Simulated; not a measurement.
# NaBa2ReO6, PBE: a self-consistent calculation at fixed positions

Program: an electronic-structure code (development build), plane waves with its own PAW datasets. The cell is strained, with displaced atoms. It was generated, and needn't be a real material.

## Input

Lengths are in Å, energies in eV and positions fractional. Keys for the starting density, mixing and convergence are left out.

```yaml
crystal:
  lattice:
    - [0.030364, 4.176551, 4.243223]
    - [4.12442, 0.095402, 4.178185]
    - [4.140074, 4.127167, 0.079748]
  atoms:
    - { symbol: Na, position: [0.482607, 0.454957, 0.526882] }
    - { symbol: Ba, position: [0.247871, 0.339094, 0.191474] }
    - { symbol: Ba, position: [0.781233, 0.703281, 0.76349] }
    - { symbol: Re, position: [0.994081, 0.981297, 0.046636] }
    - { symbol: O, position: [0.777804, 0.220171, 0.207648] }
    - { symbol: O, position: [0.21093, 0.775914, 0.234973] }
    - { symbol: O, position: [0.217835, 0.782443, 0.769681] }
    - { symbol: O, position: [0.807346, 0.22264, 0.745963] }
    - { symbol: O, position: [0.220283, 0.240909, 0.76163] }
    - { symbol: O, position: [0.775664, 0.75557, 0.188193] }
kpoints:
  mp_grid: { grid: [4, 4, 4], shift: [0.5, 0.0, 0.5] }
magnetization:
  spin_polarized: false
scf:
  occupations: { method: fermi_dirac, width: 0.0113 }
  lower_state_search: "off"
hamiltonian:
  pseudopotentials: { kind: paw }
  xc: pbe
basis:
  ecutwfc: 420
```

## Result

- Free energy: -27662.9683 eV per cell, -2766.2968 eV per atom (its zero depends on the PAW datasets)
- Energy extrapolated to zero smearing: -27662.9683 eV per cell
- Valence electrons: 80
- k-points at the start of the run: 32
- Spin: not polarised

Electrons near each atom are the smooth valence density's integral over a sphere (radii in Å: Na 1.40, Ba 1.40, Re 1.40, O 0.95). The spheres may overlap, only waves up to 11 Å⁻¹ are summed, and the values aren't ionic charges.

| Atom | Electrons |
|---|---|
| Na 1 | 8.75 |
| Ba 2 | 7.47 |
| Ba 3 | 7.41 |
| Re 4 | 15.71 |
| O 5 | 5.94 |
| O 6 | 5.94 |
| O 7 | 5.69 |
| O 8 | 5.66 |
| O 9 | 5.68 |
| O 10 | 5.69 |

Long-wave Fourier components of the smooth valence density, as its integral over the cell times exp(-iG·r), in electrons:

| h k l | d, Å | Re | Im |
|---|---|---|---|
| 1 1 1 | 4.848 | 8.71 | -2.88 |
| 1 0 0 | 4.801 | 12.0 | -0.73 |
| 0 0 1 | 4.726 | 10.7 | -0.55 |
| 0 1 0 | 4.701 | 2.95 | -0.29 |
| 1 1 0 | 4.169 | 17.6 | 6.01 |
| 0 1 1 | 4.117 | 17.9 | 0.80 |
| 1 0 1 | 4.102 | 18.1 | -0.91 |
| 2 1 1 | 2.976 | 13.1 | -0.32 |
| 1 2 1 | 2.934 | 11.1 | -0.35 |
| 1 0 -1 | 2.925 | 12.2 | 3.48 |
| 1 1 2 | 2.922 | 11.5 | -1.45 |
| 1 -1 0 | 2.890 | 12.3 | -1.20 |
| 0 1 -1 | 2.874 | 9.46 | 5.57 |
| 2 2 1 | 2.537 | 2.11 | -3.13 |

This state isn't known to be the ground state.
